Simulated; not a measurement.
# N2Ti2I2, PBE: a self-consistent calculation at fixed positions

Program: an electronic-structure code (development build), plane waves with its own PAW datasets. The cell is disordered. It was generated, and needn't be a real material.

## Input

Lengths are in Å, energies in eV and positions fractional. Keys for the starting density, mixing and convergence are left out.

```yaml
crystal:
  lattice:
    - [4.829664, 0.401767, -0.381391]
    - [-0.089747, 4.840856, -0.761918]
    - [-0.772823, -1.350641, 6.164274]
  atoms:
    - { symbol: "N", position: [0.407398, 0.139631, 0.484141] }
    - { symbol: "N", position: [0.242205, 0.498105, 0.686913] }
    - { symbol: Ti, position: [0.884366, 0.112621, 0.230973] }
    - { symbol: Ti, position: [0.254716, 0.063447, 0.84327] }
    - { symbol: I, position: [0.4804, 0.639484, 0.225685] }
    - { symbol: I, position: [0.764833, 0.519711, 0.764709] }
kpoints:
  mp_grid: { grid: [4, 4, 3], shift: [0.5, 0.5, 0.5] }
magnetization:
  spin_polarized: true
  magnetic_field: -148.17
scf:
  occupations: { method: cold, width: 0.0701 }
hamiltonian:
  pseudopotentials: { kind: paw }
  xc: pbe
basis:
  ecutwfc: 420
```

## Result

- Free energy: -20785.3367 eV per cell, -3464.2228 eV per atom (its zero depends on the PAW datasets)
- Energy extrapolated to zero smearing: -20785.3371 eV per cell
- Valence electrons: 68
- k-points at the start of the run: 24
- Spin: collinear
- Total spin moment of the cell: about -3.1 μB

Electrons near each atom are the smooth valence density's integral over a sphere (radii in Å: N 1.02, Ti 1.40, I 1.40). The spheres may overlap, only waves up to 11 Å⁻¹ are summed, and the values aren't ionic charges. The spin moments are the program's own, from other spheres that don't overlap.

| Atom | Electrons | Spin moment, μB |
|---|---|---|
| N 1 | 4.41 | 0.23 |
| N 2 | 4.44 | 0.26 |
| Ti 3 | 10.38 | -1.50 |
| Ti 4 | 10.37 | -1.30 |
| I 5 | 15.05 | 0.05 |
| I 6 | 14.97 | 0.07 |

Long-wave Fourier components of the smooth valence density, as its integral over the cell times exp(-iG·r), in electrons:

| h k l | d, Å | Re | Im |
|---|---|---|---|
| 0 0 1 | 5.814 | 4.10 | 2.16 |
| 1 0 0 | 4.748 | -8.76 | 1.88 |
| 0 1 0 | 4.576 | -7.54 | -1.13 |
| 0 1 -1 | 4.431 | -3.09 | 10.8 |
| 1 0 -1 | 4.104 | -0.52 | -6.68 |
| 1 1 -1 | 3.517 | -2.44 | 12.6 |
| 1 0 1 | 3.361 | 4.59 | 6.88 |
| 1 -1 0 | 3.297 | 9.53 | -1.25 |
| 1 1 0 | 3.293 | 6.46 | -20.3 |
| 0 1 1 | 3.105 | 5.56 | -5.19 |
| 1 -1 1 | 3.019 | 30.7 | -4.54 |
| 0 1 -2 | 2.971 | 8.18 | -12.9 |
| 0 0 2 | 2.907 | -27.5 | 2.03 |
| 1 1 -2 | 2.789 | -20.3 | 23.2 |

This state isn't known to be the ground state.
